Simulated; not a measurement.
# Sn4, PBE0: a self-consistent calculation at fixed positions

Program: an electronic-structure code (development build), plane waves with its own PAW datasets. The cell is strained, with displaced atoms. It was generated, and needn't be a real material.

## Input

Lengths are in Å, energies in eV and positions fractional. Keys for the starting density, mixing and convergence are left out.

```yaml
crystal:
  lattice:
    - [-2.833059, 2.834491, 4.666565]
    - [2.821947, -2.848242, 1.557135]
    - [2.780617, 2.800036, 1.544531]
  atoms:
    - { symbol: Sn, position: [0.997743, 0.972166, 0.017357] }
    - { symbol: Sn, position: [0.494205, 0.52652, 0.020299] }
    - { symbol: Sn, position: [0.127615, 0.63836, 0.48284] }
    - { symbol: Sn, position: [0.633068, 0.12294, 0.495223] }
kpoints:
  mp_grid: { grid: [2, 3, 3], shift: [0, 0, 0] }
magnetization:
  spin_polarized: false
scf:
  occupations: { method: fermi_dirac, width: 0.0101 }
hamiltonian:
  pseudopotentials: { kind: paw }
  xc: pbe0
basis:
  ecutwfc: 420
```

## Result

The hybrid ran on the mesh above. Its free energy and density were then corrected to a 4×5×5 mesh, by adding the change that a PBE run showed between the two meshes.

- Free energy: -24109.5388 eV per cell, -6027.3847 eV per atom (its zero depends on the PAW datasets)
- Valence electrons: 56
- k-points at the start of the run: 10
- Spin: not polarised

Electrons near each atom are the smooth valence density's integral over a sphere (radii in Å: Sn 1.40). The spheres may overlap, only waves up to 11 Å⁻¹ are summed, and the values aren't ionic charges.

| Atom | Electrons |
|---|---|
| Sn 1 | 12.30 |
| Sn 2 | 12.29 |
| Sn 3 | 12.33 |
| Sn 4 | 12.26 |

Long-wave Fourier components of the smooth valence density, as its integral over the cell times exp(-iG·r), in electrons:

| h k l | d, Å | Re | Im |
|---|---|---|---|
| 1 0 0 | 5.450 | 0.30 | 0.01 |
| 1 -1 0 | 4.009 | -0.29 | 0.37 |
| 0 0 1 | 3.950 | -0.08 | -3.69 |
| 0 1 0 | 3.937 | 0.68 | 4.02 |
| 1 0 1 | 3.894 | -0.76 | -0.84 |
| 0 1 1 | 3.200 | 0.25 | 2.92 |
| 1 -1 1 | 2.824 | 30.3 | -0.39 |
| 1 -1 -1 | 2.804 | 30.1 | 1.06 |
| 2 -1 0 | 2.803 | -0.80 | -3.80 |
| 1 0 -1 | 2.778 | 0.30 | -0.08 |
| 1 1 0 | 2.731 | 15.8 | 15.3 |
| 2 0 0 | 2.725 | 13.9 | -14.1 |
| 2 0 1 | 2.720 | 14.8 | 13.8 |
| 1 1 1 | 2.717 | 14.6 | -16.2 |

This state isn't known to be the ground state.
